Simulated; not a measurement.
# Hg6S4Cl4, PBE: a self-consistent calculation at fixed positions

Program: an electronic-structure code (development build), plane waves with its own PAW datasets. The cell is strained, with displaced atoms. It was generated, and needn't be a real material.

## Input

Lengths are in Å, energies in eV and positions fractional. Keys for the starting density, mixing and convergence are left out.

```yaml
crystal:
  lattice:
    - [-4.341535, 4.340026, 4.352715]
    - [4.321309, -4.347596, 4.340059]
    - [4.329711, 4.335773, -4.360284]
  atoms:
    - { symbol: Hg, position: [0.231517, 0.5368, 0.277513] }
    - { symbol: Hg, position: [0.756057, 0.944001, 0.21167] }
    - { symbol: Hg, position: [0.292121, 0.224818, 0.529392] }
    - { symbol: Hg, position: [0.200968, 0.761683, 0.932083] }
    - { symbol: Hg, position: [0.559016, 0.30948, 0.259322] }
    - { symbol: Hg, position: [0.949962, 0.199268, 0.778836] }
    - { symbol: S, position: [0.556829, 0.544643, 0.530261] }
    - { symbol: S, position: [0.525679, 0.00908, 0.994229] }
    - { symbol: S, position: [0.955989, 0.494569, 0.000449] }
    - { symbol: S, position: [0.992047, 0.960466, 0.490952] }
    - { symbol: Cl, position: [0.040101, 0.016489, 0.034907] }
    - { symbol: Cl, position: [0.505852, 0.991215, 0.485899] }
    - { symbol: Cl, position: [0.487834, 0.504685, 0.010611] }
    - { symbol: Cl, position: [0.979924, 0.493948, 0.481814] }
kpoints:
  mp_grid: { grid: [3, 3, 3], shift: [0.0, 0.0, 0.0] }
magnetization:
  spin_polarized: false
scf:
  occupations: { method: fermi_dirac }
  lower_state_search: "off"
hamiltonian:
  pseudopotentials: { kind: paw }
  xc: pbe
basis:
  ecutwfc: 420
```

## Result

- Free energy: -90809.8517 eV per cell, -6486.4180 eV per atom (its zero depends on the PAW datasets)
- Energy extrapolated to zero smearing: -90809.8517 eV per cell
- Valence electrons: 172
- k-points at the start of the run: 14
- Spin: not polarised

Electrons near each atom are the smooth valence density's integral over a sphere (radii in Å: Hg 1.40, S 1.32, Cl 1.28). The spheres may overlap, only waves up to 11 Å⁻¹ are summed, and the values aren't ionic charges.

| Atom | Electrons |
|---|---|
| Hg 1 | 18.70 |
| Hg 2 | 18.89 |
| Hg 3 | 18.61 |
| Hg 4 | 18.63 |
| Hg 5 | 18.86 |
| Hg 6 | 18.68 |
| S 7 | 5.44 |
| S 8 | 5.63 |
| S 9 | 5.56 |
| S 10 | 5.60 |
| Cl 11 | 6.23 |
| Cl 12 | 6.21 |
| Cl 13 | 6.21 |
| Cl 14 | 6.23 |

Long-wave Fourier components of the smooth valence density, as its integral over the cell times exp(-iG·r), in electrons:

| h k l | d, Å | Re | Im |
|---|---|---|---|
| 1 0 -1 | 6.146 | 2.05 | -22.6 |
| 0 1 -1 | 6.146 | 0.80 | 16.2 |
| 1 0 0 | 6.135 | 3.63 | -18.7 |
| 1 -1 0 | 6.134 | 0.52 | 16.8 |
| 0 1 0 | 6.118 | 2.47 | -21.0 |
| 0 0 1 | 6.117 | 1.98 | -26.2 |
| 1 1 -1 | 4.346 | -18.1 | -4.93 |
| 1 -1 1 | 4.338 | -19.6 | 2.09 |
| 1 -1 -1 | 4.325 | -21.6 | 9.89 |
| 1 1 -2 | 3.551 | -21.1 | -41.4 |
| 2 0 -1 | 3.550 | 19.1 | -30.5 |
| 2 -1 0 | 3.545 | -16.8 | 33.1 |
| 2 -1 -1 | 3.544 | -14.5 | 33.8 |
| 1 -2 1 | 3.544 | -23.4 | -39.6 |

This state isn't known to be the ground state.
